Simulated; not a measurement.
# NiF2, a composed functional: a self-consistent calculation at fixed positions

Program: an electronic-structure code (development build), plane waves with its own PAW datasets. The system is an isolated atom, molecule or cluster in a periodic box.

## Input

Lengths are in Å, energies in eV and positions fractional. Keys for the starting density, mixing and convergence are left out.

```yaml
crystal:
  lattice:
    - [13.707879, 0.0, 0.0]
    - [0.0, 13.707879, 0.0]
    - [0.0, 0.0, 13.707879]
  atoms:
    - { symbol: Ni, position: [0.5, 0.5, 0.5], spin: 2 }
    - { symbol: F, position: [0.5, 0.5, 0.635152114] }
    - { symbol: F, position: [0.5, 0.5, 0.364847886] }
kpoints:
  mp_grid: { grid: [1, 1, 1], shift: [0.0, 0.0, 0.0] }
magnetization:
  spin_polarized: true
scf:
  occupations: { method: fermi_dirac }
hamiltonian:
  pseudopotentials: { kind: paw }
  xc: { exchange: { rpw86: 0.29, pbe: 0.71 }, correlation: pbesol }
basis:
  ecutwfc: 420
```

## Result

- Free energy: -7473.5888 eV per cell, -2491.1963 eV per atom (its zero depends on the PAW datasets)
- Energy extrapolated to zero smearing: -7473.5769 eV per cell
- Valence electrons: 32
- k-points at the start of the run: 1 (the crystal's symmetry wasn't imposed)
- Spin: collinear
- Total spin moment of the cell: about 2.0 μB

Electrons near each atom are the smooth valence density's integral over a sphere (radii in Å: Ni 1.38, F 0.96). The spheres may overlap, only waves up to 11 Å⁻¹ are summed, and the values aren't ionic charges. The spin moments are the program's own, from other spheres that don't overlap.

| Atom | Electrons | Spin moment, μB |
|---|---|---|
| Ni 1 | 17.30 | 1.48 |
| F 2 | 6.58 | 0.20 |
| F 3 | 6.58 | 0.20 |

Long-wave Fourier components of the smooth valence density, as its integral over the cell times exp(-iG·r), in electrons:

| h k l | d, Å | Re | Im |
|---|---|---|---|
| 0 0 1 | 13.708 | -26.6 | 0.00 |
| 0 1 0 | 13.708 | -31.5 | 0.00 |
| 1 0 0 | 13.708 | -31.5 | 0.00 |
| 0 1 1 | 9.693 | 26.2 | 0.00 |
| 0 1 -1 | 9.693 | 26.2 | 0.00 |
| 1 0 1 | 9.693 | 26.2 | 0.00 |
| 1 0 -1 | 9.693 | 26.2 | 0.00 |
| 1 1 0 | 9.693 | 31.1 | 0.00 |
| 1 -1 0 | 9.693 | 31.1 | 0.00 |
| 1 1 1 | 7.914 | -25.9 | 0.00 |
| 1 1 -1 | 7.914 | -25.9 | 0.00 |
| 1 -1 1 | 7.914 | -25.9 | 0.00 |
| 1 -1 -1 | 7.914 | -25.9 | 0.00 |
| 0 0 2 | 6.854 | 14.6 | 0.00 |

This state isn't known to be the ground state.
